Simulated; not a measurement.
# Ge2Se2Ni3, PBE0: a self-consistent calculation at fixed positions

Program: an electronic-structure code (development build), plane waves with its own PAW datasets. The cell is a known structure type with other elements put in, at an estimated volume. It was generated, and needn't be a real material.

## Input

Lengths are in Å, energies in eV and positions fractional. Keys for the starting density, mixing and convergence are left out.

```yaml
crystal:
  lattice:
    - [5.321561, 0.0, 0.0]
    - [2.605901, 4.639862, 0.0]
    - [2.605901, 1.525202, 4.382016]
  atoms:
    - { symbol: Ge, position: [0.5, 0.5, 0.5] }
    - { symbol: Se, position: [0.215, 0.215, 0.215] }
    - { symbol: Se, position: [0.785, 0.785, 0.785] }
    - { symbol: Ge, position: [0.0, 0.0, 0.0] }
    - { symbol: Ni, position: [0.0, 0.5, 0.5] }
    - { symbol: Ni, position: [0.5, 0.0, 0.5] }
    - { symbol: Ni, position: [0.5, 0.5, 0.0] }
kpoints:
  mp_grid: { grid: [3, 3, 3], shift: [0, 0, 0] }
magnetization:
  spin_polarized: false
scf:
  occupations: { method: fermi_dirac }
hamiltonian:
  pseudopotentials: { kind: paw }
  xc: pbe0
basis:
  ecutwfc: 420
```

## Result

The hybrid ran on the mesh above. Its free energy and density were then corrected to a 4×4×4 mesh, by adding the change that a PBE run showed between the two meshes.

- Free energy: -37046.9754 eV per cell, -5292.4251 eV per atom (its zero depends on the PAW datasets)
- Valence electrons: 114
- k-points at the start of the run: 6
- Spin: not polarised

Electrons near each atom are the smooth valence density's integral over a sphere (radii in Å: Ge 1.40, Se 1.40, Ni 1.38). The spheres may overlap, only waves up to 11 Å⁻¹ are summed, and the values aren't ionic charges.

| Atom | Electrons |
|---|---|
| Ge 1 | 12.69 |
| Se 2 | 15.55 |
| Se 3 | 15.55 |
| Ge 4 | 12.70 |
| Ni 5 | 18.20 |
| Ni 6 | 18.20 |
| Ni 7 | 18.20 |

Long-wave Fourier components of the smooth valence density, as its integral over the cell times exp(-iG·r), in electrons:

| h k l | d, Å | Re | Im |
|---|---|---|---|
| 0 1 0 | 4.382 | -9.94 | 0.00 |
| 1 0 0 | 4.382 | -9.94 | 0.00 |
| 0 0 1 | 4.382 | -9.94 | 0.00 |
| 1 1 1 | 4.323 | 30.9 | 0.00 |
| 0 1 1 | 3.782 | -15.8 | 0.00 |
| 1 0 1 | 3.782 | -15.8 | 0.00 |
| 1 1 0 | 3.782 | -15.8 | 0.00 |
| 1 -1 0 | 2.688 | 25.1 | 0.00 |
| 0 1 -1 | 2.688 | 25.1 | 0.00 |
| 1 0 -1 | 2.688 | 25.1 | 0.00 |
| 1 2 1 | 2.660 | 17.7 | 0.00 |
| 1 1 2 | 2.660 | 17.7 | 0.00 |
| 2 1 1 | 2.660 | 17.7 | 0.00 |
| 1 -1 -1 | 2.291 | 38.9 | 0.00 |

This state isn't known to be the ground state.
